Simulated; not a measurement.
# AuMn3O, a composed functional: a self-consistent calculation at fixed positions

Program: an electronic-structure code (development build), plane waves with its own PAW datasets. The cell is a known structure type with other elements put in, then strained and with its atoms displaced. It was generated, and needn't be a real material.

## Input

Lengths are in Å, energies in eV and positions fractional. Keys for the starting density, mixing and convergence are left out.

```yaml
crystal:
  lattice:
    - [4.095482, -0.090623, -0.064254]
    - [-0.090623, 4.041479, -0.029463]
    - [-0.064254, -0.029463, 3.950479]
  atoms:
    - { symbol: Au, position: [0.99681, 0.964852, 0.008635] }
    - { symbol: Mn, position: [0.028541, 0.528388, 0.520708], spin: 4.5 }
    - { symbol: Mn, position: [0.499229, 0.007992, 0.498257], spin: 4.5 }
    - { symbol: Mn, position: [0.495012, 0.518633, 0.998714], spin: 4.5 }
    - { symbol: O, position: [0.490068, 0.50415, 0.52942] }
kpoints:
  mp_grid: { grid: [3, 3, 3], shift: [0, 0, 0] }
magnetization:
  spin_polarized: true
scf:
  occupations: { method: cold, width: 0.0369 }
hamiltonian:
  pseudopotentials: { kind: paw }
  xc:
    exchange: hjs_pbesol
    correlation: pbesol
    exx: { coeff: 0.297, omega: 0.228 }
basis:
  ecutwfc: 420
```

## Result

The hybrid ran on the mesh above. Its free energy and density were then corrected to a 5×5×5 mesh, by adding the change that a PBEsol run showed between the two meshes.

- Free energy: -25252.0980 eV per cell, -5050.4196 eV per atom (its zero depends on the PAW datasets)
- Valence electrons: 70
- k-points at the start of the run: 14
- Spin: collinear
- Total spin moment of the cell: about 4.4 μB

Electrons near each atom are the smooth valence density's integral over a sphere (radii in Å: Au 1.40, Mn 1.40, O 0.95). The spheres may overlap, only waves up to 11 Å⁻¹ are summed, and the values aren't ionic charges. The spin moments are the program's own, from other spheres that don't overlap.

| Atom | Electrons | Spin moment, μB |
|---|---|---|
| Au 1 | 18.11 | 0.06 |
| Mn 2 | 14.58 | 3.67 |
| Mn 3 | 14.46 | 3.82 |
| Mn 4 | 14.69 | -3.55 |
| O 5 | 5.92 | 0.05 |

Long-wave Fourier components of the smooth valence density, as its integral over the cell times exp(-iG·r), in electrons:

| h k l | d, Å | Re | Im |
|---|---|---|---|
| 1 0 0 | 4.091 | -2.66 | -2.62 |
| 0 1 0 | 4.038 | -2.59 | 6.24 |
| 0 0 1 | 3.949 | -2.33 | 1.65 |
| 1 -1 0 | 2.941 | 5.23 | -0.95 |
| 1 0 -1 | 2.888 | 5.35 | 2.12 |
| 0 1 -1 | 2.846 | 4.99 | 5.12 |
| 1 1 0 | 2.811 | 5.53 | 5.90 |
| 0 1 1 | 2.801 | 4.63 | -0.61 |
| 1 0 1 | 2.796 | 5.70 | 1.90 |
| 1 -1 -1 | 2.372 | 31.4 | 0.39 |
| 1 -1 1 | 2.345 | 30.8 | -1.10 |
| 1 1 -1 | 2.327 | 30.5 | -1.52 |
| 1 1 1 | 2.255 | 29.0 | -2.80 |
| 2 0 0 | 2.045 | 33.1 | -1.49 |

This state isn't known to be the ground state.
